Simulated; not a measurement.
# O4Fe2Li2, PBE: a self-consistent calculation at fixed positions

Program: an electronic-structure code (development build), plane waves with its own PAW datasets. The cell is a known structure type with other elements put in, at an estimated volume. It was generated, and needn't be a real material.

## Input

Lengths are in Å, energies in eV and positions fractional. Keys for the starting density, mixing and convergence are left out.

```yaml
crystal:
  lattice:
    - [0.0, 4.89436186, 0.0]
    - [-1.41288391, 0.81572731, 4.70225273]
    - [1.41288391, 0.81572731, 4.70225273]
  atoms:
    - { symbol: O, position: [0.3866, 0.8402, 0.8402] }
    - { symbol: O, position: [0.8866, 0.3402, 0.3402] }
    - { symbol: O, position: [0.1134, 0.6598, 0.6598] }
    - { symbol: O, position: [0.6134, 0.1598, 0.1598] }
    - { symbol: Fe, position: [0.0, 0.0, 0.0] }
    - { symbol: Fe, position: [0.5, 0.5, 0.5] }
    - { symbol: Li, position: [0.25, 0.25, 0.25] }
    - { symbol: Li, position: [0.75, 0.75, 0.75] }
kpoints:
  mp_grid: { grid: [4, 7, 7], shift: [0.5, 0.0, 0.0] }
magnetization:
  spin_polarized: false
scf:
  occupations: { method: methfessel_paxton, width: 0.0245 }
hamiltonian:
  pseudopotentials: { kind: paw }
  xc: pbe
basis:
  ecutwfc: 420
```

## Result

- Free energy: -11635.8144 eV per cell, -1454.4768 eV per atom (its zero depends on the PAW datasets)
- Energy extrapolated to zero smearing: -11635.8142 eV per cell
- Valence electrons: 62
- k-points at the start of the run: 56
- Spin: not polarised

Electrons near each atom are the smooth valence density's integral over a sphere (radii in Å: O 0.95, Fe 1.40, Li 1.40). The spheres may overlap, only waves up to 11 Å⁻¹ are summed, and the values aren't ionic charges.

| Atom | Electrons |
|---|---|
| O 1 | 5.57 |
| O 2 | 5.57 |
| O 3 | 5.57 |
| O 4 | 5.57 |
| Fe 5 | 15.42 |
| Fe 6 | 15.42 |
| Li 7 | 5.61 |
| Li 8 | 5.61 |

Long-wave Fourier components of the smooth valence density, as its integral over the cell times exp(-iG·r), in electrons:

| h k l | d, Å | Re | Im |
|---|---|---|---|
| 0 1 1 | 4.702 | 13.4 | 0.00 |
| 1 0 1 | 2.411 | 18.4 | 0.00 |
| 1 1 0 | 2.411 | 18.4 | 0.00 |
| 2 0 0 | 2.411 | 18.4 | 0.00 |
| 0 2 2 | 2.351 | 13.4 | 0.00 |
| 1 0 -1 | 2.312 | 8.73 | 0.00 |
| 1 -1 0 | 2.312 | 8.73 | 0.00 |
| 2 1 1 | 2.312 | 8.73 | 0.00 |
| 1 1 2 | 2.011 | 29.8 | 0.00 |
| 1 2 1 | 2.011 | 29.8 | 0.00 |
| 2 -1 -1 | 2.011 | 29.8 | 0.00 |
| 1 -2 -1 | 1.849 | 19.8 | 0.00 |
| 1 -1 -2 | 1.849 | 19.8 | 0.00 |
| 2 2 2 | 1.849 | 19.8 | 0.00 |

This state isn't known to be the ground state.
